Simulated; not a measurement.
# Tb2Rh10, PBE: a self-consistent calculation at fixed positions

Program: an electronic-structure code (development build), plane waves with its own PAW datasets. The cell matches entry 1523666 of the Crystallography Open Database, at 1.037 times its volume per atom.

## Input

Lengths are in Å, energies in eV and positions fractional. Keys for the starting density, mixing and convergence are left out.

```yaml
crystal:
  lattice:
    - [2.59859032, 4.50088598, 0.0]
    - [7.79577095, -4.50088598, 0.0]
    - [0.0, 0.0, 4.3427941]
  atoms:
    - { symbol: Tb, position: [0.0, 0.0, 0.0] }
    - { symbol: Tb, position: [0.5, 0.5, 0.0] }
    - { symbol: Rh, position: [0.25, 0.25, 0.5] }
    - { symbol: Rh, position: [0.75, 0.75, 0.5] }
    - { symbol: Rh, position: [0.0, 0.5, 0.5] }
    - { symbol: Rh, position: [0.5, 0.0, 0.5] }
    - { symbol: Rh, position: [0.25, 0.75, 0.5] }
    - { symbol: Rh, position: [0.75, 0.25, 0.5] }
    - { symbol: Rh, position: [0.0, 0.3333, 0.0] }
    - { symbol: Rh, position: [0.5, 0.8333, 0.0] }
    - { symbol: Rh, position: [0.49995, 0.16665, 0.0] }
    - { symbol: Rh, position: [0.99995, 0.66665, 0.0] }
kpoints:
  mp_grid: { grid: [4, 2, 4], shift: [0.5, 0.0, 0.5] }
magnetization:
  spin_polarized: true
scf:
  occupations: { method: cold, width: 0.2185 }
hamiltonian:
  pseudopotentials: { kind: paw }
  xc: pbe
basis:
  ecutwfc: 420
```

## Result

- Free energy: -83919.6957 eV per cell, -6993.3080 eV per atom (its zero depends on the PAW datasets)
- Energy extrapolated to zero smearing: -83919.7066 eV per cell
- Valence electrons: 208
- k-points at the start of the run: 8
- Spin: collinear

Electrons near each atom are the smooth valence density's integral over a sphere (radii in Å: Tb 1.40, Rh 1.40). The spheres may overlap, only waves up to 11 Å⁻¹ are summed, and the values aren't ionic charges. The spin moments are the program's own, from other spheres that don't overlap.

| Atom | Electrons | Spin moment, μB |
|---|---|---|
| Tb 1 | 16.68 | 5.94 |
| Tb 2 | 16.68 | 5.94 |
| Rh 3 | 16.43 | 0.06 |
| Rh 4 | 16.43 | 0.06 |
| Rh 5 | 16.43 | 0.05 |
| Rh 6 | 16.43 | 0.05 |
| Rh 7 | 16.42 | 0.06 |
| Rh 8 | 16.42 | 0.06 |
| Rh 9 | 16.38 | 0.22 |
| Rh 10 | 16.38 | 0.22 |
| Rh 11 | 16.38 | 0.22 |
| Rh 12 | 16.38 | 0.22 |

Long-wave Fourier components of the smooth valence density, as its integral over the cell times exp(-iG·r), in electrons:

| h k l | d, Å | Re | Im |
|---|---|---|---|
| 1 1 0 | 4.501 | -25.3 | -0.01 |
| 0 2 0 | 4.501 | -25.3 | -0.01 |
| 1 -1 0 | 4.501 | -25.3 | 0.00 |
| 0 0 1 | 4.343 | 2.08 | 0.00 |
| 1 1 1 | 3.125 | 23.6 | -0.01 |
| 1 1 -1 | 3.125 | 23.6 | -0.01 |
| 0 2 1 | 3.125 | 23.6 | -0.01 |
| 0 2 -1 | 3.125 | 23.6 | -0.01 |
| 1 -1 1 | 3.125 | 23.6 | 0.00 |
| 1 -1 -1 | 3.125 | 23.6 | 0.00 |
| 1 3 0 | 2.599 | 38.5 | 0.02 |
| 2 0 0 | 2.599 | 38.6 | 0.01 |
| 1 -3 0 | 2.599 | 38.5 | -0.01 |
| 2 2 0 | 2.250 | 48.8 | -0.01 |

This state isn't known to be the ground state. An open f shell has many self-consistent states, and a run often ends in a higher one.
